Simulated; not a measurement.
# O4Cl2Cd2Bi2Be2Li2Sb2, r2SCAN: a self-consistent calculation at fixed positions

Program: an electronic-structure code (development build), plane waves with its own PAW datasets. The cell is a stack of two films. It was generated, and needn't be a real material.

## Input

Lengths are in Å, energies in eV and positions fractional. Keys for the starting density, mixing and convergence are left out.

```yaml
crystal:
  lattice:
    - [4.147133, 0.003044, -0.002563]
    - [-0.005259, -7.166185, -0.000519]
    - [-0.006683, 0.000783, 10.824749]
  atoms:
    - { symbol: O, position: [0.88829, 0.00174, 0.195063] }
    - { symbol: O, position: [0.366162, 0.276232, 0.180543] }
    - { symbol: O, position: [0.852413, 0.535034, 0.22038] }
    - { symbol: O, position: [0.399805, 0.75305, 0.145956] }
    - { symbol: Cl, position: [0.401653, 0.858436, 0.514788] }
    - { symbol: Cl, position: [0.903803, 0.255422, 0.456839] }
    - { symbol: Cd, position: [0.367279, 0.03212, 0.290344] }
    - { symbol: Cd, position: [0.913956, 0.292487, 0.095633] }
    - { symbol: Bi, position: [0.894687, 0.767243, 0.094296] }
    - { symbol: Bi, position: [0.380127, 0.528182, 0.297213] }
    - { symbol: Be, position: [0.825738, 0.983808, 0.772343] }
    - { symbol: Be, position: [0.350135, 0.46426, 0.668873] }
    - { symbol: Li, position: [0.286793, 0.119082, 0.911454] }
    - { symbol: Li, position: [0.307216, 0.627719, 0.902498] }
    - { symbol: Sb, position: [0.848144, 0.372338, 0.774282] }
    - { symbol: Sb, position: [0.338751, 0.864986, 0.690566] }
kpoints:
  mp_grid: { grid: [4, 3, 2], shift: [0.5, 0.0, 0.5] }
magnetization:
  spin_polarized: false
scf:
  occupations: { method: fermi_dirac }
  lower_state_search: "off"
hamiltonian:
  pseudopotentials: { kind: paw }
  xc: r2scan
basis:
  ecutwfc: 500
```

## Result

- Free energy: -59390.0363 eV per cell, -3711.8773 eV per atom (its zero depends on the PAW datasets)
- Energy extrapolated to zero smearing: -59389.9740 eV per cell
- Valence electrons: 148
- k-points at the start of the run: 12
- Spin: not polarised

Electrons near each atom are the smooth valence density's integral over a sphere (radii in Å: O 0.95, Cl 1.28, Cd 1.40, Bi 1.40, Be 1.31, Li 1.40, Sb 1.40). The spheres may overlap, only waves up to 11 Å⁻¹ are summed, and the values aren't ionic charges.

| Atom | Electrons |
|---|---|
| O 1 | 5.71 |
| O 2 | 5.70 |
| O 3 | 5.78 |
| O 4 | 5.75 |
| Cl 5 | 6.71 |
| Cl 6 | 6.16 |
| Cd 7 | 18.65 |
| Cd 8 | 18.77 |
| Bi 9 | 13.08 |
| Bi 10 | 12.74 |
| Be 11 | 1.71 |
| Be 12 | 1.48 |
| Li 13 | 2.49 |
| Li 14 | 2.48 |
| Sb 15 | 13.16 |
| Sb 16 | 13.82 |

Long-wave Fourier components of the smooth valence density, as its integral over the cell times exp(-iG·r), in electrons:

| h k l | d, Å | Re | Im |
|---|---|---|---|
| 0 0 1 | 10.825 | 15.8 | -39.4 |
| 0 1 0 | 7.166 | 4.48 | -6.23 |
| 0 1 -1 | 5.976 | -4.38 | -3.00 |
| 0 1 1 | 5.975 | -15.5 | -8.82 |
| 0 0 2 | 5.412 | -39.5 | -26.3 |
| 0 1 -2 | 4.319 | -8.83 | 4.45 |
| 0 1 2 | 4.319 | 7.91 | -1.72 |
| 1 0 0 | 4.147 | 2.69 | -7.67 |
| 1 0 -1 | 3.874 | 28.0 | 13.2 |
| 1 0 1 | 3.871 | 16.7 | 20.3 |
| 0 0 3 | 3.608 | -6.97 | -13.7 |
| 1 -1 0 | 3.592 | -29.3 | 1.01 |
| 1 1 0 | 3.587 | 2.32 | -37.1 |
| 0 2 0 | 3.583 | -5.08 | 21.3 |

This state isn't known to be the ground state.
